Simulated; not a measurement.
# Na2C4Ag2N4, r2SCAN: a self-consistent calculation at fixed positions

Program: an electronic-structure code (development build), plane waves with its own PAW datasets. The cell is strained, with displaced atoms. It was generated, and needn't be a real material.

## Input

Lengths are in Å, energies in eV and positions fractional. Keys for the starting density, mixing and convergence are left out.

```yaml
crystal:
  lattice:
    - [0.04825, 3.812631, -0.02048]
    - [3.132138, -1.863579, -0.042284]
    - [0.873076, 0.103762, -17.189515]
  atoms:
    - { symbol: Na, position: [0.983228, 0.994534, 0.249739] }
    - { symbol: Na, position: [0.042516, 0.007302, 0.748717] }
    - { symbol: C, position: [0.797456, 0.379206, 0.890993] }
    - { symbol: C, position: [0.409354, 0.612477, 0.608972] }
    - { symbol: C, position: [0.209235, 0.625437, 0.111031] }
    - { symbol: C, position: [0.576949, 0.37185, 0.390296] }
    - { symbol: Ag, position: [0.497247, 0.493088, 0.500691] }
    - { symbol: Ag, position: [0.016449, 0.501605, 0.999963] }
    - { symbol: "N", position: [0.681474, 0.316724, 0.826516] }
    - { symbol: "N", position: [0.361447, 0.667861, 0.670637] }
    - { symbol: "N", position: [0.304552, 0.685596, 0.1715] }
    - { symbol: "N", position: [0.644716, 0.330786, 0.327782] }
kpoints:
  mp_grid: { grid: [6, 6, 1], shift: [0.5, 0.5, 0.0] }
magnetization:
  spin_polarized: false
scf:
  occupations: { method: fermi_dirac, width: 0.0147 }
  lower_state_search: "off"
hamiltonian:
  pseudopotentials: { kind: paw }
  xc: r2scan
basis:
  ecutwfc: 500
```

## Result

- Free energy: -20730.6886 eV per cell, -1727.5574 eV per atom (its zero depends on the PAW datasets)
- Energy extrapolated to zero smearing: -20730.6886 eV per cell
- Valence electrons: 92
- k-points at the start of the run: 18
- Spin: not polarised

Electrons near each atom are the smooth valence density's integral over a sphere (radii in Å: Na 1.40, C 1.06, Ag 1.40, N 1.02). The spheres may overlap, only waves up to 11 Å⁻¹ are summed, and the values aren't ionic charges.

| Atom | Electrons |
|---|---|
| Na 1 | 8.27 |
| Na 2 | 8.27 |
| C 3 | 4.50 |
| C 4 | 4.81 |
| C 5 | 4.86 |
| C 6 | 4.72 |
| Ag 7 | 18.29 |
| Ag 8 | 18.22 |
| N 9 | 5.27 |
| N 10 | 5.45 |
| N 11 | 5.50 |
| N 12 | 5.40 |

Long-wave Fourier components of the smooth valence density, as the integral over the cell of the density times exp(-iG·r), in electrons:

| h k l | d, Å | Re | Im |
|---|---|---|---|
| 0 0 1 | 17.172 | -0.14 | 0.04 |
| 0 0 2 | 8.586 | 11.0 | -0.44 |
| 0 0 3 | 5.724 | 0.10 | 0.27 |
| 0 0 4 | 4.293 | 28.3 | -0.03 |
| 0 0 5 | 3.434 | 0.01 | 0.56 |
| 1 0 0 | 3.298 | 3.11 | -3.03 |
| 1 0 1 | 3.266 | 32.0 | -1.61 |
| 1 -1 0 | 3.224 | 2.99 | -0.26 |
| 1 0 -1 | 3.213 | 31.3 | -0.62 |
| 1 -1 -1 | 3.184 | -30.9 | 1.11 |
| 1 -1 1 | 3.155 | -32.2 | 1.77 |
| 0 1 0 | 3.149 | -25.8 | -0.57 |
| 0 1 1 | 3.135 | 1.20 | 0.68 |
| 1 0 2 | 3.125 | -26.6 | -0.68 |

This state isn't known to be the ground state.
